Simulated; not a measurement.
# Sr3Li4N6Sb2, r2SCAN: a self-consistent calculation at fixed positions

Program: an electronic-structure code (development build), plane waves with its own PAW datasets. The cell is a known structure type with other elements put in, at an estimated volume. It was generated, and needn't be a real material.

## Input

Lengths are in Å, energies in eV and positions fractional. Keys for the starting density, mixing and convergence are left out.

```yaml
crystal:
  lattice:
    - [3.182547, 5.194253, 0.0]
    - [3.182547, -5.194253, 0.0]
    - [0.146081, 0.0, -6.543023]
  atoms:
    - { symbol: Sr, position: [0.0, 0.0, 0.0] }
    - { symbol: Li, position: [0.542, 0.183, 0.8853] }
    - { symbol: Li, position: [0.817, 0.458, 0.1147] }
    - { symbol: Li, position: [0.458, 0.817, 0.1147] }
    - { symbol: Li, position: [0.183, 0.542, 0.8853] }
    - { symbol: Sr, position: [0.1898, 0.8102, 0.5] }
    - { symbol: Sr, position: [0.8102, 0.1898, 0.5] }
    - { symbol: "N", position: [0.5499, 0.8609, 0.8007] }
    - { symbol: "N", position: [0.1391, 0.4501, 0.1993] }
    - { symbol: "N", position: [0.4501, 0.1391, 0.1993] }
    - { symbol: "N", position: [0.8609, 0.5499, 0.8007] }
    - { symbol: "N", position: [0.3009, 0.3009, 0.6303] }
    - { symbol: "N", position: [0.6991, 0.6991, 0.3697] }
    - { symbol: Sb, position: [0.6122, 0.6122, 0.6787] }
    - { symbol: Sb, position: [0.3878, 0.3878, 0.3213] }
kpoints:
  mp_grid: { grid: [4, 4, 3], shift: [0.5, 0.5, 0.0] }
magnetization:
  spin_polarized: false
scf:
  occupations: { method: cold, width: 0.1516 }
  lower_state_search: "off"
hamiltonian:
  pseudopotentials: { kind: paw }
  xc: r2scan
basis:
  ecutwfc: 500
```

## Result

- Free energy: -26796.7628 eV per cell, -1786.4509 eV per atom (its zero depends on the PAW datasets)
- Energy extrapolated to zero smearing: -26796.7576 eV per cell
- Valence electrons: 102
- k-points at the start of the run: 16
- Spin: not polarised

Electrons near each atom are the smooth valence density's integral over a sphere (radii in Å: Sr 1.40, Li 1.40, N 1.02, Sb 1.40). The spheres may overlap, only waves up to 11 Å⁻¹ are summed, and the values aren't ionic charges.

| Atom | Electrons |
|---|---|
| Sr 1 | 8.07 |
| Li 2 | 3.15 |
| Li 3 | 3.15 |
| Li 4 | 3.15 |
| Li 5 | 3.15 |
| Sr 6 | 8.11 |
| Sr 7 | 8.11 |
| N 8 | 4.94 |
| N 9 | 4.94 |
| N 10 | 4.94 |
| N 11 | 4.94 |
| N 12 | 4.89 |
| N 13 | 4.89 |
| Sb 14 | 14.07 |
| Sb 15 | 14.07 |

Long-wave Fourier components of the smooth valence density, as its integral over the cell times exp(-iG·r), in electrons:

| h k l | d, Å | Re | Im |
|---|---|---|---|
| 0 0 1 | 6.543 | -12.1 | 0.00 |
| 0 1 0 | 5.426 | -14.1 | 0.00 |
| 1 0 0 | 5.426 | -14.1 | 0.00 |
| 1 -1 0 | 5.194 | 16.8 | 0.00 |
| 0 1 1 | 4.216 | -5.94 | 0.00 |
| 1 0 1 | 4.216 | -5.94 | 0.00 |
| 0 1 -1 | 4.138 | 21.6 | 0.00 |
| 1 0 -1 | 4.138 | 21.6 | 0.00 |
| 1 -1 1 | 4.068 | -6.06 | 0.00 |
| 1 -1 -1 | 4.068 | -6.06 | 0.00 |
| 0 0 2 | 3.272 | -8.14 | 0.00 |
| 1 1 0 | 3.182 | -1.89 | 0.00 |
| 1 -2 0 | 3.042 | -10.8 | 0.00 |
| 2 -1 0 | 3.042 | -10.8 | 0.00 |

This state isn't known to be the ground state.
